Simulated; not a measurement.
# O4Se4TiGd4, PBE: a self-consistent calculation at fixed positions

Program: an electronic-structure code (development build), plane waves with its own PAW datasets. The cell is strained, with displaced atoms. It was generated, and needn't be a real material.

## Input

Lengths are in Å, energies in eV and positions fractional. Keys for the starting density, mixing and convergence are left out.

```yaml
crystal:
  lattice:
    - [-0.007065, 3.826231, 0.028726]
    - [7.953141, -1.927945, -0.000479]
    - [-3.464034, 1.854113, -8.651683]
  atoms:
    - { symbol: O, position: [0.310463, 0.026746, 0.405174] }
    - { symbol: O, position: [0.689574, 0.962019, 0.597347] }
    - { symbol: Se, position: [0.606648, 0.237703, 0.980618] }
    - { symbol: Se, position: [0.387359, 0.759945, 0.002688] }
    - { symbol: Se, position: [0.102516, 0.601728, 0.363862] }
    - { symbol: Se, position: [0.900278, 0.386119, 0.640951] }
    - { symbol: Ti, position: [0.958449, 0.988635, 0.997198] }
    - { symbol: Gd, position: [0.485764, 0.273891, 0.329073] }
    - { symbol: Gd, position: [0.472549, 0.714422, 0.672913] }
    - { symbol: O, position: [0.901212, 0.111863, 0.22691] }
    - { symbol: O, position: [0.043332, 0.875291, 0.775135] }
    - { symbol: Gd, position: [0.773341, 0.865753, 0.318521] }
    - { symbol: Gd, position: [0.248682, 0.136876, 0.673488] }
kpoints:
  mp_grid: { grid: [5, 3, 2], shift: [0.5, 0.5, 0.5] }
magnetization:
  spin_polarized: false
scf:
  occupations: { method: fermi_dirac }
  lower_state_search: "off"
hamiltonian:
  pseudopotentials: { kind: paw }
  xc: pbe
basis:
  ecutwfc: 420
```

## Result

- Free energy: -63968.1224 eV per cell, -4920.6248 eV per atom (its zero depends on the PAW datasets)
- Energy extrapolated to zero smearing: -63966.5326 eV per cell
- Valence electrons: 172
- k-points at the start of the run: 15
- Spin: not polarised

Electrons near each atom are the smooth valence density's integral over a sphere (radii in Å: O 0.95, Se 1.40, Ti 1.40, Gd 1.40). The spheres may overlap, only waves up to 11 Å⁻¹ are summed, and the values aren't ionic charges.

| Atom | Electrons |
|---|---|
| O 1 | 5.67 |
| O 2 | 5.64 |
| Se 3 | 14.94 |
| Se 4 | 15.04 |
| Se 5 | 15.02 |
| Se 6 | 15.07 |
| Ti 7 | 11.07 |
| Gd 8 | 15.87 |
| Gd 9 | 15.85 |
| O 10 | 5.70 |
| O 11 | 5.70 |
| Gd 12 | 15.85 |
| Gd 13 | 15.85 |

Long-wave Fourier components of the smooth valence density, as its integral over the cell times exp(-iG·r), in electrons:

| h k l | d, Å | Re | Im |
|---|---|---|---|
| 0 0 1 | 8.659 | -16.3 | 1.89 |
| 0 1 0 | 7.377 | 24.5 | 0.23 |
| 0 1 -1 | 7.063 | 11.9 | 2.96 |
| 0 1 1 | 4.802 | 12.7 | 0.72 |
| 0 1 -2 | 4.546 | 9.58 | 0.42 |
| 0 0 2 | 4.330 | -7.07 | 2.61 |
| 0 2 -1 | 3.968 | -14.8 | 5.07 |
| 1 0 0 | 3.696 | -8.30 | -0.14 |
| 1 -1 1 | 3.689 | -5.35 | -0.98 |
| 0 2 0 | 3.689 | -26.6 | 0.34 |
| 1 -1 0 | 3.572 | -8.46 | 2.25 |
| 1 0 1 | 3.537 | 0.41 | 2.95 |
| 0 2 -2 | 3.531 | 1.71 | 0.95 |
| 1 0 -1 | 3.277 | -16.7 | 5.31 |

This state isn't known to be the ground state.
